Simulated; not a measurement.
# Pd5Mg5, PBE: a self-consistent calculation at fixed positions

Program: an electronic-structure code (development build), plane waves with its own PAW datasets. The cell is a slab in vacuum. It was generated, and needn't be a real material.

## Input

Lengths are in Å, energies in eV and positions fractional. Keys for the starting density, mixing and convergence are left out.

```yaml
crystal:
  lattice:
    - [3.012994, 0.0, 0.0]
    - [0.038844, -3.014418, 0.0]
    - [0.0, 0.0, 25.540668]
  atoms:
    - { symbol: Pd, position: [0.475677, 0.509569, 0.091023] }
    - { symbol: Pd, position: [0.525076, 0.477909, 0.208808] }
    - { symbol: Pd, position: [0.50031, 0.492142, 0.327109] }
    - { symbol: Pd, position: [0.553175, 0.478098, 0.450339] }
    - { symbol: Pd, position: [0.55601, 0.506563, 0.566442] }
    - { symbol: Mg, position: [0.992438, 0.979734, 0.027114] }
    - { symbol: Mg, position: [0.005038, 0.996155, 0.149069] }
    - { symbol: Mg, position: [0.027407, 0.98381, 0.267251] }
    - { symbol: Mg, position: [0.046889, 0.985242, 0.387028] }
    - { symbol: Mg, position: [0.054721, 0.043567, 0.509317] }
kpoints:
  mp_grid: { grid: [6, 6, 1], shift: [0.0, 0.0, 0.0] }
magnetization:
  spin_polarized: false
scf:
  occupations: { method: fermi_dirac }
  lower_state_search: "off"
hamiltonian:
  pseudopotentials: { kind: paw }
  xc: pbe
basis:
  ecutwfc: 420
```

## Result

- Free energy: -44487.4937 eV per cell, -4448.7494 eV per atom (its zero depends on the PAW datasets)
- Energy extrapolated to zero smearing: -44487.4128 eV per cell
- Valence electrons: 140
- k-points at the start of the run: 20
- Spin: not polarised

Electrons near each atom are the smooth valence density's integral over a sphere (radii in Å: Pd 1.40, Mg 1.40). The spheres may overlap, only waves up to 11 Å⁻¹ are summed, and the values aren't ionic charges.

| Atom | Electrons |
|---|---|
| Pd 1 | 17.50 |
| Pd 2 | 17.55 |
| Pd 3 | 17.52 |
| Pd 4 | 17.49 |
| Pd 5 | 17.26 |
| Mg 6 | 9.07 |
| Mg 7 | 9.56 |
| Mg 8 | 9.55 |
| Mg 9 | 9.46 |
| Mg 10 | 9.57 |

Long-wave Fourier components of the smooth valence density, as its integral over the cell times exp(-iG·r), in electrons:

| h k l | d, Å | Re | Im |
|---|---|---|---|
| 0 0 1 | 25.541 | -24.9 | -66.5 |
| 0 0 2 | 12.770 | 16.0 | -14.9 |
| 0 0 3 | 8.514 | -14.9 | -5.38 |
| 0 0 4 | 6.385 | 3.24 | -18.0 |
| 0 0 5 | 5.108 | -2.17 | 1.70 |
| 0 0 6 | 4.257 | -7.63 | -9.04 |
| 0 0 7 | 3.649 | 2.24 | -7.01 |
| 0 0 8 | 3.193 | -17.1 | 13.5 |
| 0 1 0 | 3.014 | -23.0 | -2.12 |
| 1 0 0 | 3.013 | -22.1 | 2.31 |
| 0 1 1 | 2.994 | 11.6 | 12.3 |
| 0 1 -1 | 2.994 | 13.2 | -4.48 |
| 1 0 1 | 2.992 | 9.57 | 4.59 |
| 1 0 -1 | 2.992 | 13.9 | -12.7 |

This state isn't known to be the ground state.
